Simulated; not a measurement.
# K4O6Te2, PBE: a self-consistent calculation at fixed positions

Program: an electronic-structure code (development build), plane waves with its own PAW datasets. The cell is a slab in vacuum. It was generated, and needn't be a real material.

## Input

Lengths are in Å, energies in eV and positions fractional. Keys for the starting density, mixing and convergence are left out.

```yaml
crystal:
  lattice:
    - [6.936204, 0.0, 0.0]
    - [0.176829, -6.232852, 0.0]
    - [0.0, 0.0, 13.960688]
  atoms:
    - { symbol: K, position: [3.4e-05, 0.752741, 0.188756] }
    - { symbol: O, position: [0.261733, 0.676112, 0.338523] }
    - { symbol: O, position: [0.265098, 0.07391, 0.148767] }
    - { symbol: O, position: [0.259179, 0.503042, 0.088695] }
    - { symbol: O, position: [0.739654, 0.829511, 0.042659] }
    - { symbol: O, position: [0.738668, 0.420991, 0.233789] }
    - { symbol: O, position: [0.738405, 0.003345, 0.292385] }
    - { symbol: K, position: [0.625296, 0.250351, 0.064924] }
    - { symbol: K, position: [0.372991, 0.253501, 0.322172] }
    - { symbol: Te, position: [0.141074, 0.254168, 0.065384] }
    - { symbol: Te, position: [0.853213, 0.24616, 0.317984] }
    - { symbol: K, position: [0.499738, 0.748608, 0.191085] }
kpoints:
  mp_grid: { grid: [3, 3, 1], shift: [0.5, 0.0, 0.0] }
magnetization:
  spin_polarized: false
scf:
  occupations: { method: fermi_dirac }
  lower_state_search: "off"
hamiltonian:
  pseudopotentials: { kind: paw }
  xc: pbe
basis:
  ecutwfc: 420
```

## Result

- Free energy: -23509.2346 eV per cell, -1959.1029 eV per atom (its zero depends on the PAW datasets)
- Energy extrapolated to zero smearing: -23508.9294 eV per cell
- Valence electrons: 104
- k-points at the start of the run: 5
- Spin: not polarised

Electrons near each atom are the smooth valence density's integral over a sphere (radii in Å: K 1.40, O 0.95, Te 1.40). The spheres may overlap, only waves up to 11 Å⁻¹ are summed, and the values aren't ionic charges.

| Atom | Electrons |
|---|---|
| K 1 | 7.87 |
| O 2 | 5.33 |
| O 3 | 5.70 |
| O 4 | 5.69 |
| O 5 | 5.33 |
| O 6 | 5.75 |
| O 7 | 5.73 |
| K 8 | 7.83 |
| K 9 | 7.83 |
| Te 10 | 14.79 |
| Te 11 | 15.00 |
| K 12 | 7.89 |

Long-wave Fourier components of the smooth valence density, as its integral over the cell times exp(-iG·r), in electrons:

| h k l | d, Å | Re | Im |
|---|---|---|---|
| 0 0 1 | 13.961 | 28.6 | -73.8 |
| 0 0 2 | 6.980 | -17.8 | -16.6 |
| 1 0 0 | 6.933 | 3.90 | 0.23 |
| 0 1 0 | 6.233 | 0.13 | -21.6 |
| 1 0 1 | 6.210 | 4.40 | -9.47 |
| 1 0 -1 | 6.210 | -1.75 | -5.21 |
| 0 1 1 | 5.691 | -12.2 | -4.38 |
| 0 1 -1 | 5.691 | 12.1 | -4.07 |
| 1 0 2 | 4.919 | -10.3 | -10.3 |
| 1 0 -2 | 4.919 | 12.0 | -10.4 |
| 1 1 0 | 4.702 | 0.78 | 0.98 |
| 0 0 3 | 4.654 | 18.4 | -10.0 |
| 0 1 2 | 4.649 | 4.29 | -4.37 |
| 0 1 -2 | 4.649 | -5.96 | -5.79 |

This state isn't known to be the ground state.
